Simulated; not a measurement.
# Te6Rb2Hf2Ag2, a composed functional: a self-consistent calculation at fixed positions

Program: an electronic-structure code (development build), plane waves with its own PAW datasets. The cell is a known structure type with other elements put in, at an estimated volume, with no exact symmetry. It was generated, and needn't be a real material.

## Input

Lengths are in Å, energies in eV and positions fractional. Keys for the starting density, mixing and convergence are left out.

```yaml
crystal:
  lattice:
    - [9.15644993, -0.00925044, -0.12553765]
    - [-0.00433498, 4.10884008, 0.11185027]
    - [-4.19207991, 0.27240694, 10.60156296]
  atoms:
    - { symbol: Te, position: [0.103554, 0.714062, 0.85789] }
    - { symbol: Te, position: [0.88956, 0.270158, 0.131185] }
    - { symbol: Rb, position: [0.742613, 0.231178, 0.70191] }
    - { symbol: Rb, position: [0.268803, 0.754869, 0.284214] }
    - { symbol: Te, position: [0.44962, 0.225823, 0.121212] }
    - { symbol: Te, position: [0.553152, 0.735743, 0.885467] }
    - { symbol: Hf, position: [0.72199, 0.756568, 0.172219] }
    - { symbol: Hf, position: [0.285012, 0.249394, 0.834625] }
    - { symbol: Te, position: [0.722392, 0.739449, 0.425009] }
    - { symbol: Te, position: [0.283656, 0.187704, 0.577162] }
    - { symbol: Ag, position: [0.08212, 0.719952, 0.59962] }
    - { symbol: Ag, position: [0.93251, 0.225182, 0.400493] }
kpoints:
  mp_grid: { grid: [2, 5, 2], shift: [0.0, 0.0, 0.5] }
magnetization:
  spin_polarized: false
scf:
  occupations: { method: fermi_dirac }
  lower_state_search: "off"
hamiltonian:
  pseudopotentials: { kind: paw }
  xc: { exchange: r2scan, correlation: pbe }
basis:
  ecutwfc: 500
```

## Result

- Free energy: -95200.8923 eV per cell, -7933.4077 eV per atom (its zero depends on the PAW datasets)
- Energy extrapolated to zero smearing: -95200.8841 eV per cell
- Valence electrons: 204
- k-points at the start of the run: 10
- Spin: not polarised

Electrons near each atom are the smooth valence density's integral over a sphere (radii in Å: Te 1.40, Rb 1.40, Hf 1.40, Ag 1.40). The spheres may overlap, only waves up to 11 Å⁻¹ are summed, and the values aren't ionic charges.

| Atom | Electrons |
|---|---|
| Te 1 | 14.32 |
| Te 2 | 14.30 |
| Rb 3 | 7.47 |
| Rb 4 | 7.47 |
| Te 5 | 14.19 |
| Te 6 | 14.17 |
| Hf 7 | 23.80 |
| Hf 8 | 23.79 |
| Te 9 | 14.17 |
| Te 10 | 14.16 |
| Ag 11 | 18.04 |
| Ag 12 | 18.00 |

Long-wave Fourier components of the smooth valence density, as its integral over the cell times exp(-iG·r), in electrons:

| h k l | d, Å | Re | Im |
|---|---|---|---|
| 0 0 1 | 10.532 | 5.80 | -0.30 |
| 1 0 0 | 8.468 | 10.3 | -0.36 |
| 1 0 -1 | 8.326 | -87.7 | 0.32 |
| 1 0 1 | 5.634 | 24.5 | 0.91 |
| 1 0 -2 | 5.510 | -9.60 | -0.04 |
| 0 0 2 | 5.266 | -10.6 | -0.58 |
| 2 0 -1 | 4.577 | -18.8 | 1.81 |
| 2 0 0 | 4.234 | -29.2 | 1.59 |
| 2 0 -2 | 4.163 | 16.1 | -3.58 |
| 0 1 0 | 4.105 | 1.58 | 0.69 |
| 0 1 1 | 3.894 | 1.26 | -4.99 |
| 1 0 2 | 3.861 | 20.3 | 0.27 |
| 1 0 -3 | 3.794 | -28.5 | 4.75 |
| 0 1 -1 | 3.758 | -10.4 | 2.23 |

This state isn't known to be the ground state.
